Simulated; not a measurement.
# Pb2Sn4, PBEsol: a self-consistent calculation at fixed positions

Program: an electronic-structure code (development build), plane waves with its own PAW datasets. The cell is a known structure type with other elements put in, at an estimated volume. It was generated, and needn't be a real material.

## Input

Lengths are in Å, energies in eV and positions fractional. Keys for the starting density, mixing and convergence are left out.

```yaml
crystal:
  lattice:
    - [4.389868, 0.0, 0.0]
    - [2.194934, -8.631542, 0.0]
    - [0.0, 0.0, -4.348907]
  atoms:
    - { symbol: Pb, position: [0.106, 0.788, 0.75] }
    - { symbol: Pb, position: [0.894, 0.212, 0.25] }
    - { symbol: Sn, position: [0.75, 0.5, 0.75] }
    - { symbol: Sn, position: [0.25, 0.5, 0.25] }
    - { symbol: Sn, position: [0.441, 0.118, 0.75] }
    - { symbol: Sn, position: [0.559, 0.882, 0.25] }
kpoints:
  mp_grid: { grid: [4, 2, 4], shift: [0.0, 0.0, 0.5] }
magnetization:
  spin_polarized: false
scf:
  occupations: { method: fermi_dirac, width: 0.1211 }
  lower_state_search: "off"
hamiltonian:
  pseudopotentials: { kind: paw }
  xc: pbesol
basis:
  ecutwfc: 420
```

## Result

- Free energy: -47308.6618 eV per cell, -7884.7770 eV per atom (its zero depends on the PAW datasets)
- Energy extrapolated to zero smearing: -47308.6008 eV per cell
- Valence electrons: 84
- k-points at the start of the run: 12
- Spin: not polarised

Electrons near each atom are the smooth valence density's integral over a sphere (radii in Å: Pb 1.40, Sn 1.40). The spheres may overlap, only waves up to 11 Å⁻¹ are summed, and the values aren't ionic charges.

| Atom | Electrons |
|---|---|
| Pb 1 | 12.02 |
| Pb 2 | 12.02 |
| Sn 3 | 12.19 |
| Sn 4 | 12.19 |
| Sn 5 | 12.20 |
| Sn 6 | 12.20 |

Long-wave Fourier components of the smooth valence density, as its integral over the cell times exp(-iG·r), in electrons:

| h k l | d, Å | Re | Im |
|---|---|---|---|
| 0 1 0 | 8.632 | -0.73 | 0.00 |
| 0 2 0 | 4.316 | 4.86 | 0.00 |
| 1 0 0 | 4.255 | -3.69 | 0.00 |
| 1 1 0 | 4.255 | -3.68 | 0.00 |
| 0 1 1 | 3.884 | -4.86 | 0.00 |
| 0 1 -1 | 3.884 | 4.86 | 0.00 |
| 1 2 0 | 3.490 | -15.2 | 0.00 |
| 1 -1 0 | 3.490 | -15.2 | 0.00 |
| 0 2 1 | 3.063 | 9.45 | 0.00 |
| 0 2 -1 | 3.063 | -9.45 | 0.00 |
| 1 0 1 | 3.041 | -1.11 | 0.00 |
| 1 0 -1 | 3.041 | 1.11 | 0.00 |
| 1 1 1 | 3.041 | 1.12 | 0.00 |
| 1 1 -1 | 3.041 | -1.12 | 0.00 |

This state isn't known to be the ground state.
